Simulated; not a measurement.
# F6PdRe, r2SCAN with spin-orbit coupling: a self-consistent calculation at fixed positions

Program: an electronic-structure code (development build), plane waves with its own PAW datasets. The cell is a known structure type with other elements put in, then strained and with its atoms displaced. It was generated, and needn't be a real material.

## Input

Lengths are in Å, energies in eV and positions fractional. Keys for the starting density, mixing and convergence are left out.

```yaml
crystal:
  lattice:
    - [2.413663, 4.166682, 0.01458]
    - [-2.341811, 4.125198, 0.001234]
    - [-0.011647, -2.755543, 4.506846]
  atoms:
    - { symbol: F, position: [0.235358, 0.632145, 0.721852] }
    - { symbol: F, position: [0.860931, 0.287071, 0.697366] }
    - { symbol: F, position: [0.668915, 0.839416, 0.76225] }
    - { symbol: F, position: [0.765381, 0.385071, 0.238752] }
    - { symbol: F, position: [0.093707, 0.75855, 0.22095] }
    - { symbol: F, position: [0.370286, 0.111206, 0.200446] }
    - { symbol: Pd, position: [0.928096, 0.053089, 0.988778], spin: 1, spin_axis: [-0.0022, -0.52164, 0.85317] }
    - { symbol: Re, position: [0.533739, 0.470597, 0.478587], spin: 2, spin_axis: [-0.0022, -0.52164, 0.85317] }
kpoints:
  mp_grid: { grid: [5, 5, 4], shift: [0.0, 0.0, 0.5] }
magnetization:
  noncollinear: true
  spin_orbit: true
scf:
  occupations: { method: fermi_dirac }
hamiltonian:
  pseudopotentials: { kind: paw_fr }
  xc: r2scan
basis:
  ecutwfc: 500
```

## Result

- Free energy: -22681.7533 eV per cell, -2835.2192 eV per atom (its zero depends on the PAW datasets)
- Energy extrapolated to zero smearing: -22681.7521 eV per cell
- Valence electrons: 75
- k-points at the start of the run: 100
- Spin: spinor wavefunctions
- Total spin moment of the cell: about (0.0, -0.5, 0.8) μB

Electrons near each atom are the smooth valence density's integral over a sphere (radii in Å: F 0.96, Pd 1.40, Re 1.40). The spheres may overlap, only waves up to 11 Å⁻¹ are summed, and the values aren't ionic charges. The spin moments are the program's own, under a smooth weight round each atom that overlaps its neighbours', so an atom can show some of a neighbour's spin and they needn't add up to the total.

| Atom | Electrons | Spin moment (x, y, z), μB |
|---|---|---|
| F 1 | 6.79 | 0.00, -0.05, 0.08 |
| F 2 | 7.18 | 0.00, -0.20, 0.34 |
| F 3 | 7.06 | 0.00, 0.01, -0.01 |
| F 4 | 7.17 | 0.00, -0.01, 0.01 |
| F 5 | 6.84 | 0.00, 0.02, -0.02 |
| F 6 | 6.83 | 0.00, -0.05, 0.08 |
| Pd 7 | 19.40 | 0.01, 0.55, -0.89 |
| Re 8 | 15.67 | 0.00, -0.81, 1.31 |

Long-wave Fourier components of the smooth valence density, as its integral over the cell times exp(-iG·r), in electrons:

| h k l | d, Å | Re | Im |
|---|---|---|---|
| 0 0 1 | 4.512 | 4.41 | -0.54 |
| 1 0 0 | 3.980 | 5.28 | 10.1 |
| 1 1 -1 | 3.960 | 1.25 | 3.35 |
| 0 1 0 | 3.916 | 1.13 | -4.26 |
| 1 1 0 | 3.541 | 24.8 | 0.58 |
| 1 0 -1 | 3.531 | 23.9 | 0.43 |
| 0 1 -1 | 3.508 | 29.0 | -1.21 |
| 1 0 1 | 2.633 | 10.1 | 3.02 |
| 1 1 -2 | 2.617 | 15.4 | 0.17 |
| 0 1 1 | 2.605 | 14.0 | -1.51 |
| 2 1 -1 | 2.408 | -0.79 | 4.96 |
| 1 -1 0 | 2.377 | 0.47 | 1.33 |
| 1 2 -1 | 2.372 | 2.86 | -1.27 |
| 1 1 1 | 2.271 | -0.18 | 1.91 |

This state isn't known to be the ground state.
